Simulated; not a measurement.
# RbSbF6, a composed functional: a self-consistent calculation at fixed positions

Program: an electronic-structure code (development build), plane waves with its own PAW datasets. The cell is a known structure type with other elements put in, then strained and with its atoms displaced. It was generated, and needn't be a real material.

## Input

Lengths are in Å, energies in eV and positions fractional. Keys for the starting density, mixing and convergence are left out.

```yaml
crystal:
  lattice:
    - [3.792915, 2.039098, 2.692242]
    - [-4.010635, 2.317748, 2.773819]
    - [0.132458, -4.342535, 2.721172]
  atoms:
    - { symbol: Rb, position: [0.487177, 0.520633, 0.508444] }
    - { symbol: Sb, position: [0.01776, 0.005268, 0.006366] }
    - { symbol: F, position: [0.202916, 0.283024, 0.925407] }
    - { symbol: F, position: [0.924523, 0.18511, 0.285012] }
    - { symbol: F, position: [0.288091, 0.915058, 0.206597] }
    - { symbol: F, position: [0.816785, 0.722079, 0.083164] }
    - { symbol: F, position: [0.093749, 0.792521, 0.717293] }
    - { symbol: F, position: [0.720905, 0.092614, 0.788593] }
kpoints:
  mp_grid: { grid: [4, 4, 4], shift: [0.0, 0.0, 0.5] }
magnetization:
  spin_polarized: false
scf:
  occupations: { method: fermi_dirac }
  lower_state_search: "off"
hamiltonian:
  pseudopotentials: { kind: paw }
  xc: { exchange: { b88: 0.39, slater: 0.61 }, correlation: pbesol }
basis:
  ecutwfc: 420
```

## Result

- Free energy: -14348.4626 eV per cell, -1793.5578 eV per atom (its zero depends on the PAW datasets)
- Energy extrapolated to zero smearing: -14348.4626 eV per cell
- Valence electrons: 66
- k-points at the start of the run: 32
- Spin: not polarised

Electrons near each atom are the smooth valence density's integral over a sphere (radii in Å: Rb 1.40, Sb 1.40, F 0.96). The spheres may overlap, only waves up to 11 Å⁻¹ are summed, and the values aren't ionic charges.

| Atom | Electrons |
|---|---|
| Rb 1 | 7.42 |
| Sb 2 | 15.34 |
| F 3 | 6.80 |
| F 4 | 6.82 |
| F 5 | 6.77 |
| F 6 | 6.76 |
| F 7 | 6.75 |
| F 8 | 6.69 |

Long-wave Fourier components of the smooth valence density, as the integral over the cell of the density times exp(-iG·r), in electrons:

| h k l | d, Å | Re | Im |
|---|---|---|---|
| 0 1 0 | 5.331 | 18.2 | 0.57 |
| 0 0 1 | 5.088 | 17.1 | -0.32 |
| 1 0 0 | 5.041 | 18.0 | -2.60 |
| 0 1 -1 | 3.913 | 14.7 | 0.51 |
| 1 -1 0 | 3.893 | 15.1 | 0.20 |
| 1 0 -1 | 3.678 | 16.0 | 0.01 |
| 1 0 1 | 3.491 | 15.2 | -2.17 |
| 0 1 1 | 3.486 | 14.9 | -2.55 |
| 1 1 0 | 3.469 | 15.8 | -0.79 |
| 1 -1 1 | 3.160 | 11.4 | -3.82 |
| 1 -1 -1 | 3.029 | 11.3 | -0.52 |
| 1 1 -1 | 3.026 | 10.1 | -1.04 |
| 1 1 1 | 2.729 | -20.6 | 0.01 |
| 0 2 0 | 2.665 | -1.58 | -2.44 |

This state isn't known to be the ground state.
